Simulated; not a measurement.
# Ti4C2S2, r2SCAN: a self-consistent calculation at fixed positions

Program: an electronic-structure code (development build), plane waves with its own PAW datasets. The cell is disordered. It was generated, and needn't be a real material.

## Input

Lengths are in Å, energies in eV and positions fractional. Keys for the starting density, mixing and convergence are left out.

```yaml
crystal:
  lattice:
    - [4.609137, -0.227041, 0.168536]
    - [-1.100885, 4.8556, -0.242149]
    - [-0.471648, -0.60887, 4.630848]
  atoms:
    - { symbol: Ti, position: [0.879347, 0.741578, 0.201882] }
    - { symbol: Ti, position: [0.937876, 0.005926, 0.744669] }
    - { symbol: Ti, position: [0.368315, 0.69106, 0.556815] }
    - { symbol: Ti, position: [0.526124, 0.294709, 0.834658] }
    - { symbol: C, position: [0.347463, 0.086564, 0.387734] }
    - { symbol: C, position: [0.850433, 0.193288, 0.361555] }
    - { symbol: S, position: [0.138992, 0.391824, 0.119867] }
    - { symbol: S, position: [0.444566, 0.879069, 0.058024] }
kpoints:
  mp_grid: { grid: [4, 4, 4], shift: [0.0, 0.0, 0.0] }
magnetization:
  spin_polarized: false
scf:
  occupations: { method: tetrahedron }
  lower_state_search: "off"
hamiltonian:
  pseudopotentials: { kind: paw }
  xc: r2scan
basis:
  ecutwfc: 500
```

## Result

- Free energy: -12327.3286 eV per cell, -1540.9161 eV per atom (its zero depends on the PAW datasets)
- Valence electrons: 68
- k-points at the start of the run: 36
- Spin: not polarised

Electrons near each atom are the smooth valence density's integral over a sphere (radii in Å: Ti 1.40, C 1.06, S 1.32). The spheres may overlap, only waves up to 11 Å⁻¹ are summed, and the values aren't ionic charges.

| Atom | Electrons |
|---|---|
| Ti 1 | 11.34 |
| Ti 2 | 11.29 |
| Ti 3 | 11.23 |
| Ti 4 | 11.24 |
| C 5 | 3.72 |
| C 6 | 3.57 |
| S 7 | 5.91 |
| S 8 | 5.94 |

Long-wave Fourier components of the smooth valence density, as its integral over the cell times exp(-iG·r), in electrons:

| h k l | d, Å | Re | Im |
|---|---|---|---|
| 0 1 0 | 4.726 | 6.60 | 4.58 |
| 0 0 1 | 4.615 | 0.78 | 3.18 |
| 1 0 0 | 4.422 | -1.26 | 0.15 |
| 1 -1 0 | 3.811 | 5.65 | 0.67 |
| 0 1 -1 | 3.634 | -9.96 | -10.0 |
| 1 0 -1 | 3.373 | 0.08 | 12.6 |
| 0 1 1 | 3.047 | 7.32 | -1.11 |
| 1 0 1 | 3.039 | 2.79 | -1.86 |
| 1 -1 1 | 3.015 | 1.07 | -4.48 |
| 1 -1 -1 | 2.867 | 5.46 | -11.4 |
| 1 1 0 | 2.852 | 7.55 | 7.96 |
| 1 1 -1 | 2.638 | -4.77 | -10.4 |
| 1 -2 0 | 2.383 | 9.58 | 0.22 |
| 0 2 0 | 2.363 | -9.49 | -1.52 |

This state isn't known to be the ground state.
